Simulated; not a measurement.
# Bi2Br2O2, a composed functional: a self-consistent calculation at fixed positions

Program: an electronic-structure code (development build), plane waves with its own PAW datasets. The cell is a known structure type with other elements put in, then strained and with its atoms displaced. It was generated, and needn't be a real material.

## Input

Lengths are in Å, energies in eV and positions fractional. Keys for the starting density, mixing and convergence are left out.

```yaml
crystal:
  lattice:
    - [3.989696, 0.119965, 0.054091]
    - [0.119965, 4.023801, -0.018037]
    - [0.103835, -0.034624, 7.647181]
  atoms:
    - { symbol: Bi, position: [0.962241, 0.387985, 0.154441] }
    - { symbol: Bi, position: [0.535727, 0.006433, 0.819422] }
    - { symbol: Br, position: [0.025252, 0.476726, 0.586453] }
    - { symbol: Br, position: [0.500227, 0.04988, 0.344452] }
    - { symbol: O, position: [0.035282, 0.993641, 0.982697] }
    - { symbol: O, position: [0.459767, 0.529303, 0.001861] }
kpoints:
  mp_grid: { grid: [5, 5, 3], shift: [0.5, 0.5, 0.0] }
magnetization:
  spin_polarized: false
scf:
  occupations: { method: fermi_dirac }
  lower_state_search: "off"
hamiltonian:
  pseudopotentials: { kind: paw }
  xc: { exchange: { pbe: 0.9, rpbe: 0.1 }, correlation: lyp }
basis:
  ecutwfc: 420
```

## Result

- Free energy: -31468.7789 eV per cell, -5244.7965 eV per atom (its zero depends on the PAW datasets)
- Energy extrapolated to zero smearing: -31468.7789 eV per cell
- Valence electrons: 56
- k-points at the start of the run: 38
- Spin: not polarised

Electrons near each atom are the smooth valence density's integral over a sphere (radii in Å: Bi 1.40, Br 1.40, O 0.95). The spheres may overlap, only waves up to 11 Å⁻¹ are summed, and the values aren't ionic charges.

| Atom | Electrons |
|---|---|
| Bi 1 | 12.77 |
| Bi 2 | 12.52 |
| Br 3 | 6.09 |
| Br 4 | 6.17 |
| O 5 | 5.69 |
| O 6 | 5.60 |

Long-wave Fourier components of the smooth valence density, as its integral over the cell times exp(-iG·r), in electrons:

| h k l | d, Å | Re | Im |
|---|---|---|---|
| 0 0 1 | 7.645 | 15.8 | -0.31 |
| 0 1 0 | 4.018 | 2.15 | -7.64 |
| 1 0 0 | 3.983 | -0.02 | 1.47 |
| 0 0 2 | 3.822 | 0.64 | -0.54 |
| 1 0 1 | 3.573 | 0.55 | -9.54 |
| 0 1 -1 | 3.572 | 6.35 | -11.0 |
| 0 1 1 | 3.542 | -4.05 | 8.46 |
| 1 0 -1 | 3.493 | -0.16 | 9.86 |
| 1 1 0 | 2.918 | -8.39 | -3.73 |
| 1 0 2 | 2.797 | 4.21 | -19.4 |
| 0 1 -2 | 2.784 | -0.99 | -13.1 |
| 0 1 2 | 2.755 | -8.25 | 18.7 |
| 1 -1 0 | 2.748 | -10.0 | 5.14 |
| 1 1 1 | 2.738 | 0.72 | -5.01 |

This state isn't known to be the ground state.
